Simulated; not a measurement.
# Ag2YInNi2Ga2Fe4, a composed functional: a self-consistent calculation at fixed positions

Program: an electronic-structure code (development build), plane waves with its own PAW datasets. The cell is a stack of two films. It was generated, and needn't be a real material.

## Input

Lengths are in Å, energies in eV and positions fractional. Keys for the starting density, mixing and convergence are left out.

```yaml
crystal:
  lattice:
    - [4.464311, 0.051856, 0.099676]
    - [-2.277064, -3.581336, -0.093607]
    - [0.250953, 0.127243, 11.228988]
  atoms:
    - { symbol: Ag, position: [0.775205, 0.829844, 0.266521] }
    - { symbol: Ag, position: [0.426869, 0.172191, 0.054544] }
    - { symbol: "Y", position: [0.455824, 0.183272, 0.371362] }
    - { symbol: In, position: [0.12409, 0.511802, 0.164452] }
    - { symbol: Ni, position: [0.974884, 0.872992, 0.565001], spin: 2.0 }
    - { symbol: Ni, position: [0.631578, 0.226449, 0.799957], spin: 2.0 }
    - { symbol: Ga, position: [0.29296, 0.51999, 0.691832] }
    - { symbol: Ga, position: [0.959244, 0.906955, 0.933082] }
    - { symbol: Fe, position: [0.276753, 0.524757, 0.503354], spin: 4.0 }
    - { symbol: Fe, position: [0.976259, 0.895785, 0.754001], spin: 4.0 }
    - { symbol: Fe, position: [0.636978, 0.200742, 0.614209], spin: 4.0 }
    - { symbol: Fe, position: [0.312225, 0.550976, 0.875967], spin: 4.0 }
kpoints:
  mp_grid: { grid: [5, 5, 2], shift: [0.0, 0.5, 0.0] }
magnetization:
  spin_polarized: true
scf:
  occupations: { method: methfessel_paxton, width: 0.1316 }
hamiltonian:
  pseudopotentials: { kind: paw }
  xc: { exchange: rpbe, correlation: pbe }
basis:
  ecutwfc: 420
```

## Result

- Free energy: -61861.0627 eV per cell, -5155.0886 eV per atom (its zero depends on the PAW datasets)
- Energy extrapolated to zero smearing: -61861.0613 eV per cell
- Valence electrons: 188
- k-points at the start of the run: 26
- Spin: collinear
- Total spin moment of the cell: about 9.2 μB

Electrons near each atom are the smooth valence density's integral over a sphere (radii in Å: Ag 1.40, Y 1.40, In 1.40, Ni 1.38, Ga 1.40, Fe 1.40). The spheres may overlap, only waves up to 11 Å⁻¹ are summed, and the values aren't ionic charges. The spin moments are the program's own, from other spheres that don't overlap.

| Atom | Electrons | Spin moment, μB |
|---|---|---|
| Ag 1 | 18.34 | -0.01 |
| Ag 2 | 18.28 | 0.00 |
| Y 3 | 9.18 | -0.07 |
| In 4 | 11.61 | -0.01 |
| Ni 5 | 17.99 | 0.69 |
| Ni 6 | 18.00 | 0.68 |
| Ga 7 | 13.03 | -0.03 |
| Ga 8 | 12.82 | -0.02 |
| Fe 9 | 15.97 | 1.84 |
| Fe 10 | 16.44 | 1.97 |
| Fe 11 | 16.00 | 2.35 |
| Fe 12 | 16.01 | 1.85 |

Long-wave Fourier components of the smooth valence density, as its integral over the cell times exp(-iG·r), in electrons:

| h k l | d, Å | Re | Im |
|---|---|---|---|
| 0 0 1 | 11.218 | -4.93 | 35.1 |
| 0 0 2 | 5.609 | -9.78 | -9.25 |
| 1 -1 0 | 3.818 | 16.8 | -6.49 |
| 0 0 3 | 3.739 | -12.8 | 14.8 |
| 1 0 0 | 3.739 | -1.61 | -7.02 |
| 1 -1 1 | 3.671 | 2.33 | -12.1 |
| 1 0 1 | 3.574 | -3.92 | -2.79 |
| 1 -1 -1 | 3.561 | -5.49 | -3.19 |
| 0 1 0 | 3.554 | 7.61 | -0.87 |
| 1 0 -1 | 3.521 | -8.59 | -7.75 |
| 0 1 -1 | 3.410 | -5.10 | -8.82 |
| 0 1 1 | 3.366 | 11.0 | -7.38 |
| 1 -1 2 | 3.233 | -6.93 | 2.33 |
| 1 0 2 | 3.147 | -6.05 | -31.0 |

This state isn't known to be the ground state.
